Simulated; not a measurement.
# Li4Ge2Te2F12, PBE: a self-consistent calculation at fixed positions

Program: an electronic-structure code (development build), plane waves with its own PAW datasets. The cell is a slab in vacuum. It was generated, and needn't be a real material.

## Input

Lengths are in Å, energies in eV and positions fractional. Keys for the starting density, mixing and convergence are left out.

```yaml
crystal:
  lattice:
    - [5.055522, 0.0, 0.0]
    - [-2.542082, 5.037665, 0.0]
    - [0.0, 0.0, 18.746922]
  atoms:
    - { symbol: Li, position: [0.428939, 0.819417, 0.075338] }
    - { symbol: Li, position: [0.796042, 0.557482, 0.301277] }
    - { symbol: Li, position: [0.083339, 0.086035, 0.014105] }
    - { symbol: Li, position: [0.433242, 0.812085, 0.236322] }
    - { symbol: Ge, position: [0.723112, 0.372536, 0.121665] }
    - { symbol: Ge, position: [0.089659, 0.117539, 0.342053] }
    - { symbol: Te, position: [0.161587, 0.285497, 0.195807] }
    - { symbol: Te, position: [0.513576, 0.998372, 0.412611] }
    - { symbol: F, position: [0.966506, 0.481479, 0.201918] }
    - { symbol: F, position: [0.317735, 0.274138, 0.427959] }
    - { symbol: F, position: [0.973437, 0.657933, 0.062166] }
    - { symbol: F, position: [0.342033, 0.394123, 0.286833] }
    - { symbol: F, position: [0.521104, 0.586264, 0.142614] }
    - { symbol: F, position: [0.849041, 0.310956, 0.374727] }
    - { symbol: F, position: [0.533778, 0.276782, 0.028416] }
    - { symbol: F, position: [0.925019, 0.02404, 0.251816] }
    - { symbol: F, position: [0.423347, 0.074771, 0.165788] }
    - { symbol: F, position: [0.722681, 0.807401, 0.390606] }
    - { symbol: F, position: [0.920184, 0.144252, 0.104807] }
    - { symbol: F, position: [0.292752, 0.898169, 0.324061] }
kpoints:
  mp_grid: { grid: [4, 4, 1], shift: [0.0, 0.5, 0.0] }
magnetization:
  spin_polarized: false
scf:
  occupations: { method: fermi_dirac }
  lower_state_search: "off"
hamiltonian:
  pseudopotentials: { kind: paw }
  xc: pbe
basis:
  ecutwfc: 420
```

## Result

- Free energy: -33052.6549 eV per cell, -1652.6327 eV per atom (its zero depends on the PAW datasets)
- Energy extrapolated to zero smearing: -33052.5294 eV per cell
- Valence electrons: 156
- k-points at the start of the run: 8
- Spin: not polarised

Electrons near each atom are the smooth valence density's integral over a sphere (radii in Å: Li 1.40, Ge 1.40, Te 1.40, F 0.96). The spheres may overlap, only waves up to 11 Å⁻¹ are summed, and the values aren't ionic charges.

| Atom | Electrons |
|---|---|
| Li 1 | 2.72 |
| Li 2 | 2.77 |
| Li 3 | 2.66 |
| Li 4 | 3.09 |
| Ge 5 | 14.25 |
| Ge 6 | 14.16 |
| Te 7 | 15.64 |
| Te 8 | 14.70 |
| F 9 | 6.94 |
| F 10 | 6.72 |
| F 11 | 6.73 |
| F 12 | 6.91 |
| F 13 | 6.81 |
| F 14 | 6.79 |
| F 15 | 6.71 |
| F 16 | 6.97 |
| F 17 | 6.81 |
| F 18 | 6.83 |
| F 19 | 6.81 |
| F 20 | 6.85 |

Long-wave Fourier components of the smooth valence density, as its integral over the cell times exp(-iG·r), in electrons:

| h k l | d, Å | Re | Im |
|---|---|---|---|
| 0 0 1 | 18.747 | 6.37 | -110 |
| 0 0 2 | 9.373 | -18.8 | -1.55 |
| 0 0 3 | 6.249 | 2.73 | -36.2 |
| 0 1 0 | 5.038 | 10.5 | -38.5 |
| 0 1 1 | 4.865 | -50.1 | -11.5 |
| 0 1 -1 | 4.865 | 4.59 | 0.08 |
| 0 0 4 | 4.687 | -32.8 | 5.86 |
| 1 -1 0 | 4.524 | 5.55 | -1.40 |
| 1 0 0 | 4.513 | 0.80 | -3.21 |
| 0 1 2 | 4.437 | -3.53 | 35.9 |
| 0 1 -2 | 4.437 | 9.66 | -22.8 |
| 1 -1 1 | 4.397 | 1.92 | -20.3 |
| 1 -1 -1 | 4.397 | -9.58 | -4.78 |
| 1 0 1 | 4.388 | -0.18 | 2.74 |

This state isn't known to be the ground state.
